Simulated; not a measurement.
# Mo4S8Ga, LDA: a self-consistent calculation at fixed positions

Program: an electronic-structure code (development build), plane waves with its own PAW datasets. The cell is disordered. It was generated, and needn't be a real material.

## Input

Lengths are in Å, energies in eV and positions fractional. Keys for the starting density, mixing and convergence are left out.

```yaml
crystal:
  lattice:
    - [4.850892, 0.245059, -0.587358]
    - [0.092222, 7.836776, -0.585712]
    - [0.117794, 0.117933, 6.629053]
  atoms:
    - { symbol: Mo, position: [0.48003, 0.408431, 0.16396] }
    - { symbol: Mo, position: [0.589992, 0.909056, 0.506487] }
    - { symbol: Mo, position: [0.5588, 0.302136, 0.621648] }
    - { symbol: Mo, position: [0.642303, 0.659412, 0.860543] }
    - { symbol: S, position: [0.301446, 0.081374, 0.185266] }
    - { symbol: S, position: [0.070672, 0.413559, 0.791404] }
    - { symbol: S, position: [0.154676, 0.776809, 0.127038] }
    - { symbol: S, position: [0.312549, 0.612124, 0.48993] }
    - { symbol: S, position: [0.775698, 0.002329, 0.905713] }
    - { symbol: S, position: [0.817046, 0.571449, 0.476162] }
    - { symbol: S, position: [0.818646, 0.119618, 0.257731] }
    - { symbol: S, position: [0.110953, 0.796967, 0.753904] }
    - { symbol: Ga, position: [0.082761, 0.10354, 0.636205] }
kpoints:
  mp_grid: { grid: [4, 3, 3], shift: [0.5, 0.0, 0.0] }
magnetization:
  spin_polarized: false
scf:
  occupations: { method: fermi_dirac }
  lower_state_search: "off"
hamiltonian:
  pseudopotentials: { kind: paw }
  xc: lda
basis:
  ecutwfc: 420
```

## Result

- Free energy: -30024.0723 eV per cell, -2309.5440 eV per atom (its zero depends on the PAW datasets)
- Energy extrapolated to zero smearing: -30023.8312 eV per cell
- Valence electrons: 117
- k-points at the start of the run: 18
- Spin: not polarised

Electrons near each atom are the smooth valence density's integral over a sphere (radii in Å: Mo 1.40, S 1.32, Ga 1.40). The spheres may overlap, only waves up to 11 Å⁻¹ are summed, and the values aren't ionic charges.

| Atom | Electrons |
|---|---|
| Mo 1 | 12.13 |
| Mo 2 | 12.25 |
| Mo 3 | 12.22 |
| Mo 4 | 12.22 |
| S 5 | 5.14 |
| S 6 | 5.15 |
| S 7 | 5.06 |
| S 8 | 5.28 |
| S 9 | 5.20 |
| S 10 | 5.24 |
| S 11 | 5.20 |
| S 12 | 5.29 |
| Ga 13 | 11.96 |

Long-wave Fourier components of the smooth valence density, as the integral over the cell of the density times exp(-iG·r), in electrons:

| h k l | d, Å | Re | Im |
|---|---|---|---|
| 0 1 0 | 7.830 | 1.66 | -1.78 |
| 0 0 1 | 6.589 | -13.7 | 15.1 |
| 0 1 -1 | 5.170 | -5.65 | 4.38 |
| 0 1 1 | 4.922 | -12.7 | 7.53 |
| 1 0 0 | 4.857 | -16.4 | 7.19 |
| 1 1 0 | 4.253 | 9.69 | 0.19 |
| 1 0 -1 | 4.106 | 8.08 | -9.36 |
| 1 -1 0 | 4.012 | 17.0 | -2.32 |
| 0 2 0 | 3.915 | 2.93 | -2.00 |
| 1 1 -1 | 3.773 | -6.05 | 6.51 |
| 1 0 1 | 3.739 | -3.16 | 6.53 |
| 1 -1 -1 | 3.514 | 9.18 | -9.68 |
| 0 2 -1 | 3.442 | -7.92 | 7.16 |
| 1 1 1 | 3.403 | 14.1 | -2.36 |

This state isn't known to be the ground state.
